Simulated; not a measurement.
# InNSb3, HSE06: a self-consistent calculation at fixed positions

Program: an electronic-structure code (development build), plane waves with its own PAW datasets. The cell is a known structure type with other elements put in, then strained and with its atoms displaced. It was generated, and needn't be a real material.

## Input

Lengths are in Å, energies in eV and positions fractional. Keys for the starting density, mixing and convergence are left out.

```yaml
crystal:
  lattice:
    - [4.795355, 0.004437, -0.030233]
    - [0.004437, 4.812498, -0.028862]
    - [-0.030233, -0.028862, 4.816391]
  atoms:
    - { symbol: In, position: [0.00315, 0.982724, 0.998791] }
    - { symbol: "N", position: [0.467331, 0.486964, 0.500198] }
    - { symbol: Sb, position: [0.500178, 0.496254, 0.002133] }
    - { symbol: Sb, position: [0.969353, 0.493257, 0.506898] }
    - { symbol: Sb, position: [0.507319, 0.007399, 0.523041] }
kpoints:
  mp_grid: { grid: [2, 2, 2], shift: [0, 0, 0] }
magnetization:
  spin_polarized: false
scf:
  occupations: { method: fermi_dirac, width: 0.0361 }
hamiltonian:
  pseudopotentials: { kind: paw }
  xc: hse06
basis:
  ecutwfc: 420
```

## Result

The hybrid ran on the mesh above. Its free energy and density were then corrected to a 4×4×4 mesh, by adding the change that a PBE run showed between the two meshes.

- Free energy: -25448.4821 eV per cell, -5089.6964 eV per atom (its zero depends on the PAW datasets)
- Valence electrons: 63
- k-points at the start of the run: 8
- Spin: not polarised

Electrons near each atom are the smooth valence density's integral over a sphere (radii in Å: In 1.40, N 1.02, Sb 1.40). The spheres may overlap, only waves up to 11 Å⁻¹ are summed, and the values aren't ionic charges.

| Atom | Electrons |
|---|---|
| In 1 | 11.30 |
| N 2 | 4.78 |
| Sb 3 | 12.94 |
| Sb 4 | 12.93 |
| Sb 5 | 12.94 |

Long-wave Fourier components of the smooth valence density, as its integral over the cell times exp(-iG·r), in electrons:

| h k l | d, Å | Re | Im |
|---|---|---|---|
| 0 0 1 | 4.816 | -5.75 | 2.14 |
| 0 1 0 | 4.812 | -5.93 | -0.56 |
| 1 0 0 | 4.795 | -6.04 | 1.72 |
| 0 1 -1 | 3.425 | 2.27 | 0.66 |
| 1 0 -1 | 3.420 | 2.45 | -0.90 |
| 1 1 0 | 3.400 | 2.44 | 0.63 |
| 1 -1 0 | 3.394 | 2.32 | -2.29 |
| 0 1 1 | 3.384 | 2.41 | 2.97 |
| 1 0 1 | 3.377 | 2.14 | -2.48 |
| 1 1 -1 | 2.800 | 28.5 | 2.67 |
| 1 -1 -1 | 2.775 | 28.2 | 1.30 |
| 1 -1 1 | 2.773 | 28.3 | -1.87 |
| 1 1 1 | 2.755 | 28.0 | -0.50 |
| 0 0 2 | 2.408 | 30.1 | -2.76 |

This state isn't known to be the ground state.
